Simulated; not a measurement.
# Fe4Cr3P4, r2SCAN: a self-consistent calculation at fixed positions

Program: an electronic-structure code (development build), plane waves with its own PAW datasets. The cell is a crystal's, with a point defect. It was generated, and needn't be a real material.

## Input

Lengths are in Å, energies in eV and positions fractional. Keys for the starting density, mixing and convergence are left out.

```yaml
crystal:
  lattice:
    - [5.946629, -0.027674, -0.009908]
    - [-0.016932, 3.618151, -0.014455]
    - [-0.01131, -0.026965, 6.774406]
  atoms:
    - { symbol: Fe, position: [0.148429, 0.234193, 0.55843] }
    - { symbol: Fe, position: [0.360334, 0.757976, 0.057469] }
    - { symbol: Fe, position: [0.642328, 0.240908, 0.943281] }
    - { symbol: Fe, position: [0.847951, 0.759622, 0.444417] }
    - { symbol: Cr, position: [0.019976, 0.25318, 0.182468] }
    - { symbol: Cr, position: [0.531912, 0.26098, 0.32234] }
    - { symbol: Cr, position: [0.959538, 0.760362, 0.831668] }
    - { symbol: P, position: [0.76057, 0.265728, 0.62761] }
    - { symbol: P, position: [0.735455, 0.734693, 0.134088] }
    - { symbol: P, position: [0.260408, 0.225698, 0.877155] }
    - { symbol: P, position: [0.228475, 0.763175, 0.37211] }
kpoints:
  mp_grid: { grid: [3, 5, 3], shift: [0.0, 0.0, 0.0] }
magnetization:
  spin_polarized: false
scf:
  occupations: { method: gaussian, width: 0.0385 }
  lower_state_search: "off"
hamiltonian:
  pseudopotentials: { kind: paw }
  xc: r2scan
basis:
  ecutwfc: 500
```

## Result

- Free energy: -31128.3817 eV per cell, -2829.8529 eV per atom (its zero depends on the PAW datasets)
- Energy extrapolated to zero smearing: -31128.3760 eV per cell
- Valence electrons: 126
- k-points at the start of the run: 23
- Spin: not polarised

Electrons near each atom are the smooth valence density's integral over a sphere (radii in Å: Fe 1.40, Cr 1.40, P 1.39). The spheres may overlap, only waves up to 11 Å⁻¹ are summed, and the values aren't ionic charges.

| Atom | Electrons |
|---|---|
| Fe 1 | 16.24 |
| Fe 2 | 16.34 |
| Fe 3 | 16.28 |
| Fe 4 | 16.41 |
| Cr 5 | 13.47 |
| Cr 6 | 13.41 |
| Cr 7 | 13.38 |
| P 8 | 5.04 |
| P 9 | 5.35 |
| P 10 | 5.07 |
| P 11 | 5.14 |

Long-wave Fourier components of the smooth valence density, as its integral over the cell times exp(-iG·r), in electrons:

| h k l | d, Å | Re | Im |
|---|---|---|---|
| 0 0 1 | 6.774 | 5.88 | -12.0 |
| 1 0 0 | 5.946 | 11.0 | 4.42 |
| 1 0 -1 | 4.476 | -15.4 | -10.0 |
| 1 0 1 | 4.461 | -18.2 | 9.08 |
| 0 1 0 | 3.618 | 3.26 | -10.3 |
| 0 0 2 | 3.387 | 18.5 | 8.55 |
| 0 1 -1 | 3.202 | 3.79 | 3.13 |
| 0 1 1 | 3.181 | -3.71 | 6.41 |
| 1 -1 0 | 3.104 | 3.87 | -9.86 |
| 1 1 0 | 3.078 | -1.05 | 7.62 |
| 2 0 0 | 2.973 | 7.26 | -1.84 |
| 1 0 -2 | 2.947 | 15.5 | 5.02 |
| 1 0 2 | 2.939 | -27.1 | -7.61 |
| 1 -1 1 | 2.827 | -19.9 | 6.47 |

This state isn't known to be the ground state.
